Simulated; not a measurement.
# B2Cl2Hf2, PBE: a self-consistent calculation at fixed positions

Program: an electronic-structure code (development build), plane waves with its own PAW datasets. The cell is a known structure type with other elements put in, then strained and with its atoms displaced. It was generated, and needn't be a real material.

## Input

Lengths are in Å, energies in eV and positions fractional. Keys for the starting density, mixing and convergence are left out.

```yaml
crystal:
  lattice:
    - [1.669433, 3.008912, 0.040502]
    - [-1.698379, 3.025624, -0.013209]
    - [-1.557343, 1.052655, 8.722596]
  atoms:
    - { symbol: B, position: [0.199582, 0.605367, 0.593171] }
    - { symbol: B, position: [0.78873, 0.40516, 0.400863] }
    - { symbol: Cl, position: [0.393104, 0.226252, 0.166338] }
    - { symbol: Cl, position: [0.603597, 0.788247, 0.825114] }
    - { symbol: Hf, position: [0.126925, 0.762389, 0.347758] }
    - { symbol: Hf, position: [0.884795, 0.233169, 0.647532] }
kpoints:
  mp_grid: { grid: [6, 6, 2], shift: [0.5, 0.5, 0.5] }
magnetization:
  spin_polarized: false
scf:
  occupations: { method: fermi_dirac }
  lower_state_search: "off"
hamiltonian:
  pseudopotentials: { kind: paw }
  xc: pbe
basis:
  ecutwfc: 420
```

## Result

- Free energy: -33911.5503 eV per cell, -5651.9251 eV per atom (its zero depends on the PAW datasets)
- Energy extrapolated to zero smearing: -33911.5093 eV per cell
- Valence electrons: 72
- k-points at the start of the run: 36
- Spin: not polarised

Electrons near each atom are the smooth valence density's integral over a sphere (radii in Å: B 1.15, Cl 1.28, Hf 1.40). The spheres may overlap, only waves up to 11 Å⁻¹ are summed, and the values aren't ionic charges.

| Atom | Electrons |
|---|---|
| B 1 | 3.56 |
| B 2 | 3.58 |
| Cl 3 | 6.38 |
| Cl 4 | 6.39 |
| Hf 5 | 24.95 |
| Hf 6 | 24.94 |

Long-wave Fourier components of the smooth valence density, as its integral over the cell times exp(-iG·r), in electrons:

| h k l | d, Å | Re | Im |
|---|---|---|---|
| 0 0 1 | 8.741 | -27.3 | -0.35 |
| 0 0 2 | 4.371 | -16.7 | -0.62 |
| 1 1 0 | 2.994 | 22.0 | -0.41 |
| 1 1 1 | 2.946 | 2.14 | -0.09 |
| 0 1 1 | 2.926 | 21.5 | 0.82 |
| 1 0 0 | 2.920 | 20.3 | -0.94 |
| 0 0 3 | 2.914 | 26.6 | 0.94 |
| 0 1 0 | 2.894 | 2.09 | 0.06 |
| 1 0 -1 | 2.838 | 3.30 | -0.28 |
| 1 1 -1 | 2.731 | -36.9 | 1.54 |
| 1 0 1 | 2.705 | -36.5 | 0.55 |
| 0 1 2 | 2.669 | -36.1 | -1.40 |
| 1 1 2 | 2.626 | -19.3 | 0.02 |
| 0 1 -1 | 2.598 | -19.4 | -0.49 |

This state isn't known to be the ground state.
